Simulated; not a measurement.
# Zn2AgAu, BLYP: a self-consistent calculation at fixed positions

Program: an electronic-structure code (development build), plane waves with its own PAW datasets. The cell is strained, with displaced atoms. It was generated, and needn't be a real material.

## Input

Lengths are in Å, energies in eV and positions fractional. Keys for the starting density, mixing and convergence are left out.

```yaml
crystal:
  lattice:
    - [-0.016952, 3.100233, 3.087477]
    - [3.10785, -0.016315, 3.086841]
    - [3.119064, 3.110811, -0.02753]
  atoms:
    - { symbol: Zn, position: [0.3452, 0.312402, 0.098288] }
    - { symbol: Zn, position: [0.744068, 0.843347, 0.696672] }
    - { symbol: Ag, position: [0.020861, 0.99796, 0.044173] }
    - { symbol: Au, position: [0.4135, 0.502321, 0.509543] }
kpoints:
  mp_grid: { grid: [5, 5, 5], shift: [0.0, 0.0, 0.5] }
magnetization:
  spin_polarized: false
scf:
  occupations: { method: fermi_dirac }
  lower_state_search: "off"
hamiltonian:
  pseudopotentials: { kind: paw }
  xc: blyp
basis:
  ecutwfc: 420
```

## Result

- Free energy: -27436.9133 eV per cell, -6859.2283 eV per atom (its zero depends on the PAW datasets)
- Energy extrapolated to zero smearing: -27436.8909 eV per cell
- Valence electrons: 62
- k-points at the start of the run: 63
- Spin: not polarised

Electrons near each atom are the smooth valence density's integral over a sphere (radii in Å: Zn 1.40, Ag 1.40, Au 1.40). The spheres may overlap, only waves up to 11 Å⁻¹ are summed, and the values aren't ionic charges.

| Atom | Electrons |
|---|---|
| Zn 1 | 11.88 |
| Zn 2 | 11.68 |
| Ag 3 | 18.42 |
| Au 4 | 18.26 |

Long-wave Fourier components of the smooth valence density, as its integral over the cell times exp(-iG·r), in electrons:

| h k l | d, Å | Re | Im |
|---|---|---|---|
| 0 0 1 | 3.613 | 4.66 | 0.32 |
| 1 0 0 | 3.596 | -3.01 | -7.20 |
| 0 1 0 | 3.595 | 2.28 | -0.47 |
| 1 1 1 | 3.570 | -0.55 | -11.3 |
| 0 1 1 | 3.122 | 8.99 | -6.78 |
| 1 0 1 | 3.114 | 6.53 | -5.69 |
| 1 1 0 | 3.101 | 11.2 | 16.3 |
| 1 0 -1 | 2.210 | 22.8 | -2.87 |
| 0 1 -1 | 2.207 | 22.9 | -9.09 |
| 1 -1 0 | 2.207 | 28.6 | 5.59 |
| 1 1 2 | 2.203 | 25.8 | 3.63 |
| 1 2 1 | 2.190 | 26.9 | -7.72 |
| 2 1 1 | 2.188 | 24.6 | -3.12 |
| 0 1 2 | 1.886 | -5.25 | -8.83 |

This state isn't known to be the ground state.
